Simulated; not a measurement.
# K4Zr2, PBEsol: a self-consistent calculation at fixed positions

Program: an electronic-structure code (development build), plane waves with its own PAW datasets. The cell is strained, with displaced atoms. It was generated, and needn't be a real material.

## Input

Lengths are in Å, energies in eV and positions fractional. Keys for the starting density, mixing and convergence are left out.

```yaml
crystal:
  lattice:
    - [3.183275, 5.594479, 0.1289]
    - [3.389609, -5.713726, -0.035817]
    - [-0.098161, -0.100388, -7.017356]
  atoms:
    - { symbol: K, position: [0.687505, 0.355897, 0.750068] }
    - { symbol: K, position: [0.354525, 0.67072, 0.248182] }
    - { symbol: Zr, position: [0.326705, 0.65925, 0.759024] }
    - { symbol: Zr, position: [0.672104, 0.347909, 0.238537] }
    - { symbol: K, position: [0.995964, 0.993986, 0.987497] }
    - { symbol: K, position: [0.013814, 0.016802, 0.507107] }
kpoints:
  mp_grid: { grid: [3, 3, 3], shift: [0.0, 0.5, 0.5] }
magnetization:
  spin_polarized: false
scf:
  occupations: { method: fermi_dirac }
  lower_state_search: "off"
hamiltonian:
  pseudopotentials: { kind: paw }
  xc: pbesol
basis:
  ecutwfc: 420
```

## Result

- Free energy: -14312.6017 eV per cell, -2385.4336 eV per atom (its zero depends on the PAW datasets)
- Energy extrapolated to zero smearing: -14312.3650 eV per cell
- Valence electrons: 60
- k-points at the start of the run: 14
- Spin: not polarised

Electrons near each atom are the smooth valence density's integral over a sphere (radii in Å: K 1.40, Zr 1.40). The spheres may overlap, only waves up to 11 Å⁻¹ are summed, and the values aren't ionic charges.

| Atom | Electrons |
|---|---|
| K 1 | 7.88 |
| K 2 | 7.87 |
| Zr 3 | 9.76 |
| Zr 4 | 9.75 |
| K 5 | 7.84 |
| K 6 | 7.84 |

Long-wave Fourier components of the smooth valence density, as its integral over the cell times exp(-iG·r), in electrons:

| h k l | d, Å | Re | Im |
|---|---|---|---|
| 0 0 1 | 7.013 | 1.42 | 0.97 |
| 0 1 0 | 5.772 | -4.18 | 0.42 |
| 1 -1 0 | 5.649 | -0.96 | 0.13 |
| 1 0 0 | 5.589 | -1.58 | 0.47 |
| 0 1 -1 | 4.479 | 2.09 | 0.72 |
| 1 -1 -1 | 4.465 | 2.24 | -0.12 |
| 1 0 -1 | 4.457 | -3.84 | -1.56 |
| 0 1 1 | 4.434 | -3.29 | 1.10 |
| 1 -1 1 | 4.337 | -3.19 | -0.40 |
| 1 0 1 | 4.289 | 2.60 | 3.06 |
| 0 0 2 | 3.506 | -13.3 | 0.06 |
| 1 -2 0 | 3.321 | 34.4 | 1.41 |
| 1 1 0 | 3.284 | 33.9 | -3.23 |
| 2 -1 0 | 3.216 | 33.5 | -1.81 |

This state isn't known to be the ground state.
